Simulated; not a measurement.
# H4Se8Ga, a composed functional: a self-consistent calculation at fixed positions

Program: an electronic-structure code (development build), plane waves with its own PAW datasets. The cell is a known structure type with other elements put in, then strained and with its atoms displaced. It was generated, and needn't be a real material.

## Input

Lengths are in Å, energies in eV and positions fractional. Keys for the starting density, mixing and convergence are left out.

```yaml
crystal:
  lattice:
    - [0.050582, 6.908716, -0.083777]
    - [3.42003, -3.488343, 4.821089]
    - [3.49867, 3.539374, -4.841017]
  atoms:
    - { symbol: H, position: [0.678021, 0.865735, 0.102411] }
    - { symbol: H, position: [0.074332, 0.890101, 0.109668] }
    - { symbol: H, position: [0.112371, 0.901927, 0.691532] }
    - { symbol: H, position: [0.081461, 0.294999, 0.140353] }
    - { symbol: Se, position: [0.442916, 0.131079, 0.844638] }
    - { symbol: Se, position: [0.864971, 0.146135, 0.869016] }
    - { symbol: Se, position: [0.883771, 0.172945, 0.439853] }
    - { symbol: Se, position: [0.883613, 0.613836, 0.850772] }
    - { symbol: Se, position: [0.909561, 0.656123, 0.340014] }
    - { symbol: Se, position: [0.363111, 0.63893, 0.350363] }
    - { symbol: Se, position: [0.34646, 0.622041, 0.904319] }
    - { symbol: Se, position: [0.38267, 0.113399, 0.349815] }
    - { symbol: Ga, position: [0.498364, 0.521106, 0.508644] }
kpoints:
  mp_grid: { grid: [3, 3, 3], shift: [0.5, 0.0, 0.5] }
magnetization:
  spin_polarized: false
scf:
  occupations: { method: cold, width: 0.0107 }
  lower_state_search: "off"
hamiltonian:
  pseudopotentials: { kind: paw }
  xc: { exchange: r2scan, correlation: pbesol }
basis:
  ecutwfc: 500
```

## Result

- Free energy: -47720.1437 eV per cell, -3670.7803 eV per atom (its zero depends on the PAW datasets)
- Energy extrapolated to zero smearing: -47720.1436 eV per cell
- Valence electrons: 145
- k-points at the start of the run: 14
- Spin: not polarised

Electrons near each atom are the smooth valence density's integral over a sphere (radii in Å: H 0.66, Se 1.40, Ga 1.40). The spheres may overlap, only waves up to 11 Å⁻¹ are summed, and the values aren't ionic charges.

| Atom | Electrons |
|---|---|
| H 1 | 0.44 |
| H 2 | 0.44 |
| H 3 | 0.44 |
| H 4 | 0.46 |
| Se 5 | 14.58 |
| Se 6 | 14.57 |
| Se 7 | 14.62 |
| Se 8 | 14.61 |
| Se 9 | 14.90 |
| Se 10 | 14.86 |
| Se 11 | 14.95 |
| Se 12 | 14.89 |
| Ga 13 | 12.59 |

Long-wave Fourier components of the smooth valence density, as its integral over the cell times exp(-iG·r), in electrons:

| h k l | d, Å | Re | Im |
|---|---|---|---|
| 1 -1 1 | 5.668 | -14.4 | -4.65 |
| 0 0 1 | 5.623 | -9.66 | 1.08 |
| 0 1 0 | 5.593 | -12.0 | 0.75 |
| 1 0 0 | 5.538 | -8.38 | -0.51 |
| 1 0 1 | 4.924 | -4.57 | 0.76 |
| 1 -1 0 | 4.853 | -7.05 | 1.74 |
| 0 1 -1 | 4.788 | -4.07 | 0.94 |
| 1 -1 2 | 3.470 | 12.2 | 9.32 |
| 0 1 1 | 3.459 | 12.9 | 4.45 |
| 2 -1 1 | 3.453 | 13.1 | -1.21 |
| 1 -2 1 | 3.431 | 10.2 | -2.10 |
| 1 1 0 | 3.397 | 11.0 | 5.36 |
| 1 0 -1 | 3.386 | 13.7 | -0.88 |
| 2 -1 2 | 2.978 | -18.4 | 11.7 |

This state isn't known to be the ground state.
